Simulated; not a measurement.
# Cs2AgCd5S4, PBE: a self-consistent calculation at fixed positions

Program: an electronic-structure code (development build), plane waves with its own PAW datasets. The cell is a crystal's, with a point defect. It was generated, and needn't be a real material.

## Input

Lengths are in Å, energies in eV and positions fractional. Keys for the starting density, mixing and convergence are left out.

```yaml
crystal:
  lattice:
    - [-0.021144, 4.453966, -0.077955]
    - [8.205397, -2.266838, -0.024325]
    - [3.4873, 0.13076, -8.6478]
  atoms:
    - { symbol: Cs, position: [0.143021, 0.274268, 0.95454] }
    - { symbol: Cs, position: [0.837902, 0.729427, 0.030609] }
    - { symbol: Ag, position: [0.575796, 0.155538, 0.350685] }
    - { symbol: Cd, position: [0.385672, 0.825028, 0.648224] }
    - { symbol: S, position: [0.443047, 0.057536, 0.782386] }
    - { symbol: S, position: [0.458048, 0.959148, 0.164565] }
    - { symbol: Cd, position: [0.164124, 0.124926, 0.590298] }
    - { symbol: Cd, position: [0.926986, 0.905601, 0.381153] }
    - { symbol: S, position: [0.219983, 0.397393, 0.319366] }
    - { symbol: S, position: [0.834546, 0.614974, 0.688658] }
    - { symbol: Cd, position: [0.690899, 0.392036, 0.524002] }
    - { symbol: Cd, position: [0.205721, 0.570398, 0.475161] }
kpoints:
  mp_grid: { grid: [4, 3, 2], shift: [0.5, 0.0, 0.5] }
magnetization:
  spin_polarized: false
scf:
  occupations: { method: fermi_dirac }
  lower_state_search: "off"
hamiltonian:
  pseudopotentials: { kind: paw }
  xc: pbe
basis:
  ecutwfc: 420
```

## Result

- Free energy: -63813.6071 eV per cell, -5317.8006 eV per atom (its zero depends on the PAW datasets)
- Energy extrapolated to zero smearing: -63813.5247 eV per cell
- Valence electrons: 161
- k-points at the start of the run: 12
- Spin: not polarised

Electrons near each atom are the smooth valence density's integral over a sphere (radii in Å: Cs 1.40, Ag 1.40, Cd 1.40, S 1.32). The spheres may overlap, only waves up to 11 Å⁻¹ are summed, and the values aren't ionic charges.

| Atom | Electrons |
|---|---|
| Cs 1 | 6.70 |
| Cs 2 | 6.70 |
| Ag 3 | 17.99 |
| Cd 4 | 18.73 |
| S 5 | 5.41 |
| S 6 | 5.16 |
| Cd 7 | 18.99 |
| Cd 8 | 18.61 |
| S 9 | 5.28 |
| S 10 | 5.24 |
| Cd 11 | 18.97 |
| Cd 12 | 18.98 |

Long-wave Fourier components of the smooth valence density, as its integral over the cell times exp(-iG·r), in electrons:

| h k l | d, Å | Re | Im |
|---|---|---|---|
| 0 0 1 | 8.617 | -74.6 | -0.71 |
| 0 1 0 | 7.575 | 15.5 | -4.72 |
| 0 1 1 | 7.216 | -5.11 | 2.61 |
| 0 1 -1 | 4.846 | 9.40 | 9.23 |
| 0 1 2 | 4.568 | -15.7 | -5.89 |
| 0 0 2 | 4.308 | 27.3 | -0.07 |
| 1 -1 0 | 4.297 | -9.65 | -13.3 |
| 1 0 0 | 4.246 | -3.69 | -13.3 |
| 0 2 1 | 4.089 | -12.8 | -8.53 |
| 1 0 1 | 4.040 | 17.7 | 4.41 |
| 1 -1 -1 | 3.965 | 8.23 | 11.3 |
| 0 2 0 | 3.788 | 3.50 | 0.41 |
| 1 -1 1 | 3.736 | 11.3 | 5.43 |
| 1 0 -1 | 3.613 | -15.9 | 12.6 |

This state isn't known to be the ground state.
